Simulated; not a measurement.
# Br2Li2F4H8, PBE: a self-consistent calculation at fixed positions

Program: an electronic-structure code (development build), plane waves with its own PAW datasets. The cell is a known structure type with other elements put in, at an estimated volume. It was generated, and needn't be a real material.

## Input

Lengths are in Å, energies in eV and positions fractional. Keys for the starting density, mixing and convergence are left out.

```yaml
crystal:
  lattice:
    - [5.466814, 0.0, 0.0]
    - [2.729209, 6.007317, 0.0]
    - [0.91456, 2.800741, 5.914259]
  atoms:
    - { symbol: Br, position: [0.25544, 0.12204, 0.23322] }
    - { symbol: Br, position: [0.74456, 0.87796, 0.76678] }
    - { symbol: Li, position: [0.309, 0.378, 0.483] }
    - { symbol: Li, position: [0.691, 0.622, 0.517] }
    - { symbol: F, position: [0.9858, 0.7182, 0.2951] }
    - { symbol: F, position: [0.0142, 0.2818, 0.7049] }
    - { symbol: F, position: [0.6131, 0.4807, 0.2914] }
    - { symbol: F, position: [0.3869, 0.5193, 0.7086] }
    - { symbol: H, position: [0.978946, 0.862133, 0.315071] }
    - { symbol: H, position: [0.021054, 0.137867, 0.684929] }
    - { symbol: H, position: [0.808113, 0.371732, 0.301509] }
    - { symbol: H, position: [0.191887, 0.628268, 0.698491] }
    - { symbol: H, position: [0.58352, 0.622471, 0.138905] }
    - { symbol: H, position: [0.41648, 0.377529, 0.861095] }
    - { symbol: H, position: [0.967163, 0.779301, 0.127484] }
    - { symbol: H, position: [0.032837, 0.220699, 0.872516] }
kpoints:
  mp_grid: { grid: [4, 4, 3], shift: [0.5, 0.0, 0.5] }
magnetization:
  spin_polarized: false
scf:
  occupations: { method: fermi_dirac }
  lower_state_search: "off"
hamiltonian:
  pseudopotentials: { kind: paw }
  xc: pbe
basis:
  ecutwfc: 420
```

## Result

- Free energy: -9324.8390 eV per cell, -582.8024 eV per atom (its zero depends on the PAW datasets)
- Energy extrapolated to zero smearing: -9324.7786 eV per cell
- Valence electrons: 56
- k-points at the start of the run: 24
- Spin: not polarised

Electrons near each atom are the smooth valence density's integral over a sphere (radii in Å: Br 1.40, Li 1.40, F 0.96, H 0.66). The spheres may overlap, only waves up to 11 Å⁻¹ are summed, and the values aren't ionic charges.

| Atom | Electrons |
|---|---|
| Br 1 | 6.02 |
| Br 2 | 6.02 |
| Li 3 | 2.74 |
| Li 4 | 2.74 |
| F 5 | 6.92 |
| F 6 | 6.92 |
| F 7 | 6.92 |
| F 8 | 6.92 |
| H 9 | 0.91 |
| H 10 | 0.91 |
| H 11 | 0.92 |
| H 12 | 0.92 |
| H 13 | 0.91 |
| H 14 | 0.91 |
| H 15 | 0.91 |
| H 16 | 0.91 |

Long-wave Fourier components of the smooth valence density, as its integral over the cell times exp(-iG·r), in electrons:

| h k l | d, Å | Re | Im |
|---|---|---|---|
| 0 0 1 | 5.914 | -9.49 | 0.00 |
| 0 1 0 | 5.429 | -11.5 | 0.00 |
| 0 1 1 | 5.281 | 12.1 | 0.00 |
| 1 0 0 | 4.970 | 3.19 | 0.00 |
| 1 1 0 | 4.714 | -0.29 | 0.00 |
| 1 1 1 | 4.442 | -2.54 | 0.00 |
| 1 0 -1 | 3.912 | -1.69 | 0.00 |
| 1 0 1 | 3.706 | 1.73 | 0.00 |
| 0 1 -1 | 3.349 | 0.88 | 0.00 |
| 0 1 2 | 3.245 | 0.50 | 0.00 |
| 1 2 1 | 3.221 | 3.02 | 0.00 |
| 1 1 -1 | 3.219 | -0.65 | 0.00 |
| 1 -1 -1 | 3.131 | 20.5 | 0.00 |
| 1 -1 0 | 3.103 | 14.6 | 0.00 |

This state isn't known to be the ground state.
